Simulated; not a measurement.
# Rb4Cu4Cl3, PBE: a self-consistent calculation at fixed positions

Program: an electronic-structure code (development build), plane waves with its own PAW datasets. The cell is a crystal's, with a point defect. It was generated, and needn't be a real material.

## Input

Lengths are in Å, energies in eV and positions fractional. Keys for the starting density, mixing and convergence are left out.

```yaml
crystal:
  lattice:
    - [6.462726, 0.005282, 0.011768]
    - [0.003575, 4.39681, -0.002188]
    - [0.024343, -0.006686, 13.421689]
  atoms:
    - { symbol: Rb, position: [0.392661, 0.283405, 0.651764], spin: 0.0 }
    - { symbol: Rb, position: [0.104066, 0.702224, 0.14127], spin: 0.0 }
    - { symbol: Rb, position: [0.877994, 0.253071, 0.847213], spin: 0.0 }
    - { symbol: Rb, position: [0.646267, 0.76761, 0.345437], spin: 0.0 }
    - { symbol: Cu, position: [0.942913, 0.259255, 0.530905], spin: 1.0 }
    - { symbol: Cu, position: [0.588519, 0.764342, 0.040427], spin: 1.0 }
    - { symbol: Cu, position: [0.406811, 0.247918, 0.969284], spin: 1.0 }
    - { symbol: Cu, position: [0.083943, 0.816663, 0.460011], spin: 1.0 }
    - { symbol: Cl, position: [0.191878, 0.232802, 0.375171], spin: 0.0 }
    - { symbol: Cl, position: [0.334378, 0.745738, 0.874725], spin: 0.0 }
    - { symbol: Cl, position: [0.664197, 0.267908, 0.128153], spin: 0.0 }
kpoints:
  mp_grid: { grid: [3, 4, 2], shift: [0.0, 0.0, 0.0] }
magnetization:
  spin_polarized: true
scf:
  occupations: { method: fermi_dirac }
hamiltonian:
  pseudopotentials: { kind: paw }
  xc: pbe
basis:
  ecutwfc: 420
```

## Result

- Free energy: -42811.2556 eV per cell, -3891.9323 eV per atom (its zero depends on the PAW datasets)
- Energy extrapolated to zero smearing: -42811.1897 eV per cell
- Valence electrons: 133
- k-points at the start of the run: 14
- Spin: collinear, with every site's spin moment under 0.01 μB

Electrons near each atom are the smooth valence density's integral over a sphere (radii in Å: Rb 1.40, Cu 1.40, Cl 1.28). The spheres may overlap, only waves up to 11 Å⁻¹ are summed, and the values aren't ionic charges.

| Atom | Electrons |
|---|---|
| Rb 1 | 7.44 |
| Rb 2 | 7.44 |
| Rb 3 | 7.42 |
| Rb 4 | 7.44 |
| Cu 5 | 18.23 |
| Cu 6 | 18.24 |
| Cu 7 | 18.23 |
| Cu 8 | 18.38 |
| Cl 9 | 6.22 |
| Cl 10 | 6.17 |
| Cl 11 | 6.19 |

Long-wave Fourier components of the smooth valence density, as its integral over the cell times exp(-iG·r), in electrons:

| h k l | d, Å | Re | Im |
|---|---|---|---|
| 0 0 1 | 13.422 | 5.14 | -6.73 |
| 0 0 2 | 6.711 | 55.4 | 5.50 |
| 1 0 0 | 6.463 | -0.89 | -6.96 |
| 1 0 1 | 5.831 | -48.6 | 3.04 |
| 1 0 -1 | 5.815 | -58.7 | 7.24 |
| 1 0 2 | 4.663 | 15.0 | 0.87 |
| 1 0 -2 | 4.647 | -9.97 | -8.97 |
| 0 0 3 | 4.474 | -3.50 | -8.76 |
| 0 1 0 | 4.397 | 4.90 | -6.73 |
| 0 1 -1 | 4.180 | -27.3 | 7.55 |
| 0 1 1 | 4.177 | 16.2 | 2.50 |
| 1 0 3 | 3.685 | -49.1 | -4.57 |
| 0 1 -2 | 3.679 | 10.4 | -8.68 |
| 0 1 2 | 3.676 | 3.11 | 4.63 |

This state isn't known to be the ground state.
